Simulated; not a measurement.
# Si7InPt8La4, r2SCAN: a self-consistent calculation at fixed positions

Program: an electronic-structure code (development build), plane waves with its own PAW datasets. The cell is a crystal's, with a point defect. It was generated, and needn't be a real material.

## Input

Lengths are in Å, energies in eV and positions fractional. Keys for the starting density, mixing and convergence are left out.

```yaml
crystal:
  lattice:
    - [2.214883, 2.19872, 5.048021]
    - [6.655863, -2.219138, -5.044005]
    - [2.200072, 6.614401, -5.049517]
  atoms:
    - { symbol: Si, position: [0.202706, 0.1576, 0.317524] }
    - { symbol: Si, position: [0.710493, 0.661182, 0.314423] }
    - { symbol: Si, position: [0.955574, 0.413748, 0.808757] }
    - { symbol: In, position: [0.474051, 0.912838, 0.806603] }
    - { symbol: Si, position: [0.528611, 0.094949, 0.179319] }
    - { symbol: Si, position: [0.018277, 0.590408, 0.188463] }
    - { symbol: Si, position: [0.265174, 0.340575, 0.694601] }
    - { symbol: Si, position: [0.780838, 0.835539, 0.691275] }
    - { symbol: Pt, position: [0.191333, 0.056105, 0.622892] }
    - { symbol: Pt, position: [0.673988, 0.568205, 0.62406] }
    - { symbol: Pt, position: [0.944395, 0.304786, 0.136632] }
    - { symbol: Pt, position: [0.431266, 0.811684, 0.12637] }
    - { symbol: Pt, position: [0.554608, 0.181936, 0.865757] }
    - { symbol: Pt, position: [0.066415, 0.697157, 0.87095] }
    - { symbol: Pt, position: [0.297437, 0.441729, 0.366897] }
    - { symbol: Pt, position: [0.817112, 0.933702, 0.3771] }
    - { symbol: La, position: [0.991006, 0.992665, 0.99761] }
    - { symbol: La, position: [0.510806, 0.511557, 0.006044] }
    - { symbol: La, position: [0.756641, 0.261058, 0.497186] }
    - { symbol: La, position: [0.264151, 0.744981, 0.503406] }
kpoints:
  mp_grid: { grid: [3, 3, 3], shift: [0.5, 0.5, 0.0] }
magnetization:
  spin_polarized: false
scf:
  occupations: { method: fermi_dirac }
  lower_state_search: "off"
hamiltonian:
  pseudopotentials: { kind: paw }
  xc: r2scan
basis:
  ecutwfc: 500
```

## Result

- Free energy: -135457.5622 eV per cell, -6772.8781 eV per atom (its zero depends on the PAW datasets)
- Energy extrapolated to zero smearing: -135457.3811 eV per cell
- Valence electrons: 229
- k-points at the start of the run: 14
- Spin: not polarised

Electrons near each atom are the smooth valence density's integral over a sphere (radii in Å: Si 1.40, In 1.40, Pt 1.40, La 1.40). The spheres may overlap, only waves up to 11 Å⁻¹ are summed, and the values aren't ionic charges.

| Atom | Electrons |
|---|---|
| Si 1 | 3.61 |
| Si 2 | 3.54 |
| Si 3 | 3.40 |
| In 4 | 12.11 |
| Si 5 | 3.38 |
| Si 6 | 3.50 |
| Si 7 | 3.38 |
| Si 8 | 3.63 |
| Pt 9 | 17.15 |
| Pt 10 | 17.12 |
| Pt 11 | 17.11 |
| Pt 12 | 17.13 |
| Pt 13 | 17.16 |
| Pt 14 | 17.15 |
| Pt 15 | 17.10 |
| Pt 16 | 17.10 |
| La 17 | 8.14 |
| La 18 | 8.14 |
| La 19 | 8.14 |
| La 20 | 8.15 |

Long-wave Fourier components of the smooth valence density, as its integral over the cell times exp(-iG·r), in electrons:

| h k l | d, Å | Re | Im |
|---|---|---|---|
| 0 0 1 | 8.087 | 1.23 | 7.49 |
| 0 1 0 | 7.790 | 8.57 | 7.86 |
| 0 1 1 | 6.819 | -1.84 | 11.3 |
| 1 0 0 | 5.653 | -7.67 | -3.45 |
| 1 -1 0 | 5.349 | -6.38 | 5.21 |
| 1 -1 -1 | 5.048 | -90.2 | 6.64 |
| 0 1 -1 | 4.878 | 9.18 | -6.71 |
| 1 0 -1 | 4.670 | -4.09 | 9.51 |
| 1 0 1 | 4.598 | -2.42 | -11.2 |
| 0 1 2 | 4.184 | -5.59 | 5.44 |
| 1 1 0 | 4.062 | 7.40 | -6.71 |
| 0 2 1 | 4.059 | 8.25 | 4.73 |
| 0 0 2 | 4.044 | 1.96 | 4.49 |
| 1 -1 1 | 4.041 | 12.1 | -6.73 |

This state isn't known to be the ground state.
